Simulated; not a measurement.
# ReCl3Cs, HSE06: a self-consistent calculation at fixed positions

Program: an electronic-structure code (development build), plane waves with its own PAW datasets. The cell is a known structure type with other elements put in, at an estimated volume. It was generated, and needn't be a real material.

## Input

Lengths are in Å, energies in eV and positions fractional. Keys for the starting density, mixing and convergence are left out.

```yaml
crystal:
  lattice:
    - [5.48315599, 0.0, 0.0]
    - [0.0, 5.48315599, 0.0]
    - [0.0, 0.0, 5.48315599]
  atoms:
    - { symbol: Re, position: [0.5, 0.5, 0.5], spin: 2.0 }
    - { symbol: Cl, position: [0.0, 0.5, 0.5] }
    - { symbol: Cl, position: [0.5, 0.0, 0.5] }
    - { symbol: Cl, position: [0.5, 0.5, 0.0] }
    - { symbol: Cs, position: [0.0, 0.0, 0.0] }
kpoints:
  mp_grid: { grid: [2, 2, 2], shift: [0, 0, 0] }
magnetization:
  spin_polarized: true
scf:
  occupations: { method: fermi_dirac }
hamiltonian:
  pseudopotentials: { kind: paw }
  xc: hse06
basis:
  ecutwfc: 420
```

## Result

The hybrid ran on the mesh above. Its free energy and density were then corrected to a 4×4×4 mesh, by adding the change that a PBE run showed between the two meshes.

- Free energy: -19787.9699 eV per cell, -3957.5940 eV per atom (its zero depends on the PAW datasets)
- Valence electrons: 45
- Spin: collinear
- Total spin moment of the cell: about 4.0 μB

Electrons near each atom are the smooth valence density's integral over a sphere (radii in Å: Re 1.40, Cl 1.28, Cs 1.40). The spheres may overlap, only waves up to 11 Å⁻¹ are summed, and the values aren't ionic charges. The spin moments are the program's own, from other spheres that don't overlap.

| Atom | Electrons | Spin moment, μB |
|---|---|---|
| Re 1 | 12.97 | 3.13 |
| Cl 2 | 6.19 | 0.01 |
| Cl 3 | 6.18 | 0.01 |
| Cl 4 | 6.19 | 0.01 |
| Cs 5 | 6.68 | 0.00 |

Long-wave Fourier components of the smooth valence density, as its integral over the cell times exp(-iG·r), in electrons:

| h k l | d, Å | Re | Im |
|---|---|---|---|
| 0 0 1 | 5.483 | -11.7 | 0.00 |
| 0 1 0 | 5.483 | -11.7 | 0.00 |
| 1 0 0 | 5.483 | -11.7 | 0.00 |
| 0 1 1 | 3.877 | 9.85 | 0.00 |
| 0 1 -1 | 3.877 | 9.85 | 0.00 |
| 1 0 1 | 3.877 | 9.87 | 0.00 |
| 1 0 -1 | 3.877 | 9.87 | 0.00 |
| 1 1 0 | 3.877 | 9.85 | 0.00 |
| 1 -1 0 | 3.877 | 9.85 | 0.00 |
| 1 1 1 | 3.166 | 6.05 | 0.00 |
| 1 1 -1 | 3.166 | 6.05 | 0.00 |
| 1 -1 1 | 3.166 | 6.05 | 0.00 |
| 1 -1 -1 | 3.166 | 6.05 | 0.00 |
| 0 0 2 | 2.742 | 18.9 | 0.00 |

This state isn't known to be the ground state.
